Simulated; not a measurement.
# Ba2Te2, a composed functional: a self-consistent calculation at fixed positions

Program: an electronic-structure code (development build), plane waves with its own PAW datasets. The cell is strained, with displaced atoms. It was generated, and needn't be a real material.

## Input

Lengths are in Å, energies in eV and positions fractional. Keys for the starting density, mixing and convergence are left out.

```yaml
crystal:
  lattice:
    - [-3.356578, 6.745022, 3.41057]
    - [3.334415, 0.002774, 3.382858]
    - [3.312483, 3.33811, 0.024706]
  atoms:
    - { symbol: Ba, position: [0.00582, 0.011825, 0.98744] }
    - { symbol: Ba, position: [0.497862, 0.488951, 0.997282] }
    - { symbol: Te, position: [0.247749, 0.749935, 0.490544] }
    - { symbol: Te, position: [0.758574, 0.269222, 0.500493] }
kpoints:
  mp_grid: { grid: [3, 5, 5], shift: [0.0, 0.5, 0.5] }
magnetization:
  spin_polarized: false
scf:
  occupations: { method: gaussian, width: 0.0366 }
  lower_state_search: "off"
hamiltonian:
  pseudopotentials: { kind: paw }
  xc: { exchange: { slater: 0.23, pbe: 0.77 }, correlation: pbesol }
basis:
  ecutwfc: 420
```

## Result

- Free energy: -25702.0174 eV per cell, -6425.5044 eV per atom (its zero depends on the PAW datasets)
- Energy extrapolated to zero smearing: -25702.0174 eV per cell
- Valence electrons: 52
- k-points at the start of the run: 38
- Spin: not polarised

Electrons near each atom are the smooth valence density's integral over a sphere (radii in Å: Ba 1.40, Te 1.40). The spheres may overlap, only waves up to 11 Å⁻¹ are summed, and the values aren't ionic charges.

| Atom | Electrons |
|---|---|
| Ba 1 | 7.41 |
| Ba 2 | 7.39 |
| Te 3 | 14.28 |
| Te 4 | 14.26 |

Long-wave Fourier components of the smooth valence density, as its integral over the cell times exp(-iG·r), in electrons:

| h k l | d, Å | Re | Im |
|---|---|---|---|
| 1 0 0 | 7.791 | 1.01 | -0.42 |
| 0 1 0 | 4.060 | -1.43 | -0.67 |
| 1 0 1 | 4.021 | -1.54 | 0.05 |
| 0 1 1 | 4.020 | 2.19 | -0.50 |
| 2 0 0 | 3.896 | -12.9 | 0.68 |
| 1 1 1 | 3.878 | -12.8 | 1.53 |
| 1 -1 0 | 3.874 | -12.9 | -1.02 |
| 0 0 1 | 3.841 | -12.9 | -0.17 |
| 1 1 0 | 3.377 | 29.0 | -1.79 |
| 2 0 1 | 3.354 | 28.9 | -0.04 |
| 1 -1 -1 | 3.329 | 28.7 | -0.21 |
| 2 1 1 | 3.100 | -3.06 | -0.44 |
| 2 -1 0 | 3.079 | -0.13 | 0.16 |
| 1 0 -1 | 3.062 | -0.07 | -0.39 |

This state isn't known to be the ground state.
